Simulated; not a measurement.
# C2OSH2, a composed functional: a self-consistent calculation at fixed positions

Program: an electronic-structure code (development build), plane waves with its own PAW datasets. The system is an isolated atom, molecule or cluster in a periodic box.

## Input

Lengths are in Å, energies in eV and positions fractional. Keys for the starting density, mixing and convergence are left out.

```yaml
crystal:
  lattice:
    - [11.763426, 0.0, 0.0]
    - [0.0, 10.692071, 0.0]
    - [0.0, 0.0, 11.739568]
  atoms:
    - { symbol: C, position: [0.403580661, 0.566454656, 0.543184429], spin: 2.0 }
    - { symbol: O, position: [0.509905135, 0.502184802, 0.543466961] }
    - { symbol: C, position: [0.545864126, 0.490415357, 0.42867759] }
    - { symbol: S, position: [0.627235843, 0.586600121, 0.371482016] }
    - { symbol: H, position: [0.372764157, 0.573213578, 0.628517984] }
    - { symbol: H, position: [0.514427397, 0.413399879, 0.375866204] }
kpoints:
  mp_grid: { grid: [1, 1, 1], shift: [0.0, 0.0, 0.0] }
magnetization:
  spin_polarized: true
scf:
  occupations: { method: gaussian, width: 0.0211 }
hamiltonian:
  pseudopotentials: { kind: paw }
  xc:
    exchange: { pbe: { weight: 1.0, kappa: 0.893, mu: 0.185 } }
    correlation: lyp
basis:
  ecutwfc: 420
```

## Result

- Free energy: -1987.4324 eV per cell, -331.2387 eV per atom (its zero depends on the PAW datasets)
- Energy extrapolated to zero smearing: -1987.4324 eV per cell
- Valence electrons: 22
- k-points at the start of the run: 1
- Spin: collinear, with every site's spin moment under 0.01 μB

Electrons near each atom are the smooth valence density's integral over a sphere (radii in Å: C 1.06, O 0.95, S 1.32, H 0.66). The spheres may overlap, only waves up to 11 Å⁻¹ are summed, and the values aren't ionic charges.

| Atom | Electrons |
|---|---|
| C 1 | 3.97 |
| O 2 | 5.85 |
| C 3 | 4.59 |
| S 4 | 5.71 |
| H 5 | 0.91 |
| H 6 | 0.86 |

Long-wave Fourier components of the smooth valence density, as its integral over the cell times exp(-iG·r), in electrons:

| h k l | d, Å | Re | Im |
|---|---|---|---|
| 1 0 0 | 11.763 | -18.2 | 2.75 |
| 0 0 1 | 11.740 | -18.1 | -3.18 |
| 0 1 0 | 10.692 | -19.6 | 4.35 |
| 1 0 1 | 8.310 | 19.4 | 0.58 |
| 1 0 -1 | 8.310 | 11.1 | -3.53 |
| 1 1 0 | 7.912 | 15.7 | -5.12 |
| 1 -1 0 | 7.912 | 17.1 | 0.65 |
| 0 1 1 | 7.905 | 17.2 | -0.83 |
| 0 1 -1 | 7.905 | 15.3 | -5.70 |
| 1 1 1 | 6.561 | -17.6 | 3.51 |
| 1 1 -1 | 6.561 | -9.78 | 3.31 |
| 1 -1 1 | 6.561 | -17.1 | -4.19 |
| 1 -1 -1 | 6.561 | -11.1 | 2.20 |
| 2 0 0 | 5.882 | 10.0 | -3.47 |

This state isn't known to be the ground state.
